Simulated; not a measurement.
# YBaFe2O5, a composed functional +U: a self-consistent calculation at fixed positions

Program: an electronic-structure code (development build), plane waves with its own PAW datasets. The cell is strained, with displaced atoms. It was generated, and needn't be a real material.

## Input

Lengths are in Å, energies in eV and positions fractional. Keys for the starting density, mixing and convergence are left out.

```yaml
crystal:
  lattice:
    - [4.006135, -0.007164, 0.012752]
    - [-0.007128, 3.882048, 0.018188]
    - [0.024527, 0.03516, 7.437405]
  atoms:
    - { symbol: "Y", position: [0.982133, 0.039913, 0.491639] }
    - { symbol: Ba, position: [0.993044, 0.973859, 0.982396] }
    - { symbol: Fe, position: [0.434589, 0.488365, 0.231576] }
    - { symbol: Fe, position: [0.47196, 0.480196, 0.75535] }
    - { symbol: O, position: [0.472728, 0.548687, 0.996927] }
    - { symbol: O, position: [0.509318, 0.052238, 0.298317] }
    - { symbol: O, position: [0.492633, 0.992598, 0.682629] }
    - { symbol: O, position: [0.010889, 0.540435, 0.343267] }
    - { symbol: O, position: [0.039408, 0.428532, 0.690755] }
kpoints:
  mp_grid: { grid: [5, 5, 3], shift: [0.0, 0.0, 0.0] }
magnetization:
  spin_polarized: false
scf:
  occupations: { method: fermi_dirac, width: 0.0802 }
  lower_state_search: "off"
hamiltonian:
  pseudopotentials: { kind: paw }
  xc: { exchange: rpbe, correlation: lda }
  hubbard:
    projectors: all-electron-ortho-atomic
    sites: [{ species: Fe, l: d, u_eff: 5.19 }]
basis:
  ecutwfc: 420
```

## Result

- Free energy: -21831.9156 eV per cell, -2425.7684 eV per atom (its zero depends on the PAW datasets)
- Energy extrapolated to zero smearing: -21831.8793 eV per cell
- Valence electrons: 83
- k-points at the start of the run: 38
- Spin: not polarised

Electrons near each atom are the smooth valence density's integral over a sphere (radii in Å: Y 1.40, Ba 1.40, Fe 1.40, O 0.95). The spheres may overlap, only waves up to 11 Å⁻¹ are summed, and the values aren't ionic charges.

| Atom | Electrons |
|---|---|
| Y 1 | 9.03 |
| Ba 2 | 7.46 |
| Fe 3 | 16.66 |
| Fe 4 | 16.48 |
| O 5 | 5.86 |
| O 6 | 5.76 |
| O 7 | 5.73 |
| O 8 | 5.77 |
| O 9 | 5.80 |

Eigenvalues of the Hubbard occupation matrices (for one spin):

- Fe 3 3d: 0.18 0.23 0.89 0.94 0.99
- Fe 4 3d: 0.16 0.22 0.91 0.96 0.99

Long-wave Fourier components of the smooth valence density, as the integral over the cell of the density times exp(-iG·r), in electrons:

| h k l | d, Å | Re | Im |
|---|---|---|---|
| 0 0 1 | 7.437 | -2.76 | 0.97 |
| 1 0 0 | 4.006 | -17.7 | -8.94 |
| 0 1 0 | 3.882 | -18.3 | -4.19 |
| 0 0 2 | 3.719 | -22.0 | 0.25 |
| 1 0 1 | 3.537 | -10.8 | -1.66 |
| 1 0 -1 | 3.517 | -8.06 | -1.13 |
| 0 1 1 | 3.455 | -5.62 | 3.92 |
| 0 1 -1 | 3.428 | -9.14 | 4.04 |
| 1 -1 0 | 2.793 | 16.4 | 8.50 |
| 1 1 0 | 2.783 | 15.2 | 9.46 |
| 1 0 2 | 2.734 | 23.5 | 11.2 |
| 1 0 -2 | 2.717 | 26.7 | 2.43 |
| 0 1 2 | 2.698 | 21.1 | 5.17 |
| 0 1 -2 | 2.673 | 23.7 | 4.04 |

This state isn't known to be the ground state. Spin polarisation was switched off, and a magnetic state may lie much lower.
